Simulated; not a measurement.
# Hg2Na, PBE: a self-consistent calculation at fixed positions

Program: an electronic-structure code (development build), plane waves with its own PAW datasets. The cell matches entry 2310236 of the Crystallography Open Database, at 0.974 times its volume per atom.

## Input

Lengths are in Å, energies in eV and positions fractional. Keys for the starting density, mixing and convergence are left out.

```yaml
crystal:
  lattice:
    - [2.492659, 4.317411, 0.0]
    - [-2.492659, 4.317411, 0.0]
    - [0.0, 0.0, 3.202341]
  atoms:
    - { symbol: Hg, position: [0.3333, 0.3334, 0.5] }
    - { symbol: Hg, position: [0.6666, 0.6667, 0.5] }
    - { symbol: Na, position: [0.0, 0.0, 0.0] }
kpoints:
  mp_grid: { grid: [4, 4, 6], shift: [0.0, 0.0, 0.5] }
magnetization:
  spin_polarized: false
scf:
  occupations: { method: fermi_dirac }
  lower_state_search: "off"
hamiltonian:
  pseudopotentials: { kind: paw }
  xc: pbe
basis:
  ecutwfc: 420
```

## Result

- Free energy: -29113.9392 eV per cell, -9704.6464 eV per atom (its zero depends on the PAW datasets)
- Energy extrapolated to zero smearing: -29113.9166 eV per cell
- Valence electrons: 49
- k-points at the start of the run: 21
- Spin: not polarised

Electrons near each atom are the smooth valence density's integral over a sphere (radii in Å: Hg 1.40, Na 1.40). The spheres may overlap, only waves up to 11 Å⁻¹ are summed, and the values aren't ionic charges.

| Atom | Electrons |
|---|---|
| Hg 1 | 18.61 |
| Hg 2 | 18.61 |
| Na 3 | 8.28 |

Long-wave Fourier components of the smooth valence density, as its integral over the cell times exp(-iG·r), in electrons:

| h k l | d, Å | Re | Im |
|---|---|---|---|
| 0 1 0 | 4.317 | -8.23 | 0.00 |
| 1 0 0 | 4.317 | -8.23 | 0.00 |
| 1 1 0 | 4.317 | -8.23 | 0.00 |
| 0 0 1 | 3.202 | -19.5 | 0.00 |
| 0 1 1 | 2.572 | 17.0 | 0.00 |
| 0 1 -1 | 2.572 | 17.0 | 0.00 |
| 1 0 1 | 2.572 | 17.0 | 0.00 |
| 1 0 -1 | 2.572 | 17.0 | 0.00 |
| 1 1 1 | 2.572 | 17.0 | 0.00 |
| 1 1 -1 | 2.572 | 17.0 | 0.00 |
| 1 -1 0 | 2.493 | 26.9 | 0.01 |
| 1 2 0 | 2.493 | 26.9 | -0.01 |
| 2 1 0 | 2.493 | 26.9 | 0.01 |
| 0 2 0 | 2.159 | -3.07 | 0.01 |

This state isn't known to be the ground state.
